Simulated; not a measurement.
# Mg2Tm4Ge4, PBE: a self-consistent calculation at fixed positions

Program: an electronic-structure code (development build), plane waves with its own PAW datasets. The cell is a known structure type with other elements put in, at an estimated volume. It was generated, and needn't be a real material.

## Input

Lengths are in Å, energies in eV and positions fractional. Keys for the starting density, mixing and convergence are left out.

```yaml
crystal:
  lattice:
    - [7.165719, 0.0, 0.0]
    - [0.0, 7.165719, 0.0]
    - [0.0, 0.0, 4.206679]
  atoms:
    - { symbol: Mg, position: [0.0, 0.0, 0.0] }
    - { symbol: Mg, position: [0.5, 0.5, 0.0] }
    - { symbol: Tm, position: [0.1782, 0.6782, 0.5] }
    - { symbol: Tm, position: [0.3218, 0.1782, 0.5] }
    - { symbol: Tm, position: [0.8218, 0.3218, 0.5] }
    - { symbol: Tm, position: [0.6782, 0.8218, 0.5] }
    - { symbol: Ge, position: [0.38163, 0.88163, 0.0] }
    - { symbol: Ge, position: [0.11837, 0.38163, 0.0] }
    - { symbol: Ge, position: [0.61837, 0.11837, 0.0] }
    - { symbol: Ge, position: [0.88163, 0.61837, 0.0] }
kpoints:
  mp_grid: { grid: [3, 3, 4], shift: [0.5, 0.5, 0.5] }
magnetization:
  spin_polarized: false
scf:
  occupations: { method: fermi_dirac }
  lower_state_search: "off"
hamiltonian:
  pseudopotentials: { kind: paw }
  xc: pbe
basis:
  ecutwfc: 420
```

## Result

- Free energy: -72679.4011 eV per cell, -7267.9401 eV per atom (its zero depends on the PAW datasets)
- Energy extrapolated to zero smearing: -72678.6203 eV per cell
- Valence electrons: 168
- k-points at the start of the run: 6
- Spin: not polarised

Electrons near each atom are the smooth valence density's integral over a sphere (radii in Å: Mg 1.40, Tm 1.40, Ge 1.40). The spheres may overlap, only waves up to 11 Å⁻¹ are summed, and the values aren't ionic charges.

| Atom | Electrons |
|---|---|
| Mg 1 | 8.90 |
| Mg 2 | 8.90 |
| Tm 3 | 20.91 |
| Tm 4 | 20.91 |
| Tm 5 | 20.91 |
| Tm 6 | 20.91 |
| Ge 7 | 13.14 |
| Ge 8 | 13.14 |
| Ge 9 | 13.14 |
| Ge 10 | 13.14 |

Long-wave Fourier components of the smooth valence density, as its integral over the cell times exp(-iG·r), in electrons:

| h k l | d, Å | Re | Im |
|---|---|---|---|
| 1 1 0 | 5.067 | -24.0 | 0.00 |
| 1 -1 0 | 5.067 | -24.0 | 0.00 |
| 0 0 1 | 4.207 | -12.2 | 0.00 |
| 0 2 0 | 3.583 | -24.0 | 0.00 |
| 2 0 0 | 3.583 | -24.0 | 0.00 |
| 1 1 1 | 3.237 | 5.26 | 0.00 |
| 1 1 -1 | 3.237 | 5.26 | 0.00 |
| 1 -1 1 | 3.237 | 5.26 | 0.00 |
| 1 -1 -1 | 3.237 | 5.26 | 0.00 |
| 1 2 0 | 3.205 | -18.8 | 0.00 |
| 1 -2 0 | 3.205 | 18.8 | 0.00 |
| 2 1 0 | 3.205 | 18.8 | 0.00 |
| 2 -1 0 | 3.205 | -18.8 | 0.00 |
| 0 2 1 | 2.728 | 53.4 | 0.00 |

This state isn't known to be the ground state.
